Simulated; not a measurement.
# Ti2Ni4O8, PBE +U: a self-consistent calculation at fixed positions

Program: an electronic-structure code (development build), plane waves with its own PAW datasets. The cell is a known structure type with other elements put in, at an estimated volume. It was generated, and needn't be a real material.

## Input

Lengths are in Å, energies in eV and positions fractional. Keys for the starting density, mixing and convergence are left out.

```yaml
crystal:
  lattice:
    - [0.0, 4.1547337, 4.1547337]
    - [4.1547337, 0.0, 4.1547337]
    - [4.1547337, 4.1547337, 0.0]
  atoms:
    - { symbol: Ti, position: [0.0, 0.0, 0.0] }
    - { symbol: Ti, position: [0.25, 0.25, 0.25] }
    - { symbol: Ni, position: [0.625, 0.625, 0.625] }
    - { symbol: Ni, position: [0.125, 0.625, 0.625] }
    - { symbol: Ni, position: [0.625, 0.625, 0.125] }
    - { symbol: Ni, position: [0.625, 0.125, 0.625] }
    - { symbol: O, position: [0.389, 0.389, 0.389] }
    - { symbol: O, position: [0.417, 0.861, 0.861] }
    - { symbol: O, position: [0.389, 0.389, 0.833] }
    - { symbol: O, position: [0.861, 0.417, 0.861] }
    - { symbol: O, position: [0.833, 0.389, 0.389] }
    - { symbol: O, position: [0.861, 0.861, 0.861] }
    - { symbol: O, position: [0.389, 0.833, 0.389] }
    - { symbol: O, position: [0.861, 0.861, 0.417] }
kpoints:
  mp_grid: { grid: [4, 4, 4], shift: [0.0, 0.0, 0.0] }
magnetization:
  spin_polarized: true
scf:
  occupations: { method: methfessel_paxton, width: 0.0308 }
hamiltonian:
  pseudopotentials: { kind: paw }
  xc: pbe
  hubbard:
    projectors: atomic
    sites:
      - { species: Ni, l: d, u_eff: 3.15 }
      - { species: Ti, l: d, u_eff: 5.59 }
basis:
  ecutwfc: 420
```

## Result

- Free energy: -32883.2388 eV per cell, -2348.8028 eV per atom (its zero depends on the PAW datasets)
- Energy extrapolated to zero smearing: -32883.2388 eV per cell
- Valence electrons: 144
- k-points at the start of the run: 8
- Spin: collinear
- Total spin moment of the cell: about 8.0 μB

Electrons near each atom are the smooth valence density's integral over a sphere (radii in Å: Ti 1.40, Ni 1.38, O 0.95). The spheres may overlap, only waves up to 11 Å⁻¹ are summed, and the values aren't ionic charges. The spin moments are the program's own, from other spheres that don't overlap.

| Atom | Electrons | Spin moment, μB |
|---|---|---|
| Ti 1 | 11.06 | 0.48 |
| Ti 2 | 11.06 | 0.48 |
| Ni 3 | 18.35 | 1.47 |
| Ni 4 | 18.35 | 1.47 |
| Ni 5 | 18.35 | 1.47 |
| Ni 6 | 18.35 | 1.47 |
| O 7 | 5.74 | 0.04 |
| O 8 | 5.74 | 0.04 |
| O 9 | 5.74 | 0.04 |
| O 10 | 5.74 | 0.04 |
| O 11 | 5.74 | 0.04 |
| O 12 | 5.74 | 0.04 |
| O 13 | 5.74 | 0.04 |
| O 14 | 5.74 | 0.04 |

Long-wave Fourier components of the smooth valence density, as its integral over the cell times exp(-iG·r), in electrons:

| h k l | d, Å | Re | Im |
|---|---|---|---|
| 0 0 1 | 4.798 | -17.0 | 17.0 |
| 0 1 0 | 4.798 | -17.0 | 17.0 |
| 1 0 0 | 4.798 | -17.0 | 17.0 |
| 1 1 1 | 4.798 | -17.0 | -17.0 |
| 0 1 -1 | 2.938 | 15.0 | 0.00 |
| 1 0 -1 | 2.938 | 15.0 | 0.00 |
| 1 1 2 | 2.938 | 15.0 | 0.00 |
| 1 2 1 | 2.938 | 15.0 | 0.00 |
| 1 -1 0 | 2.938 | 15.0 | 0.00 |
| 2 1 1 | 2.938 | 15.0 | 0.00 |
| 0 1 2 | 2.505 | 22.6 | 22.6 |
| 0 2 1 | 2.505 | 22.6 | 22.6 |
| 1 0 2 | 2.505 | 22.6 | 22.6 |
| 1 1 -1 | 2.505 | 22.6 | -22.6 |

This state isn't known to be the ground state.
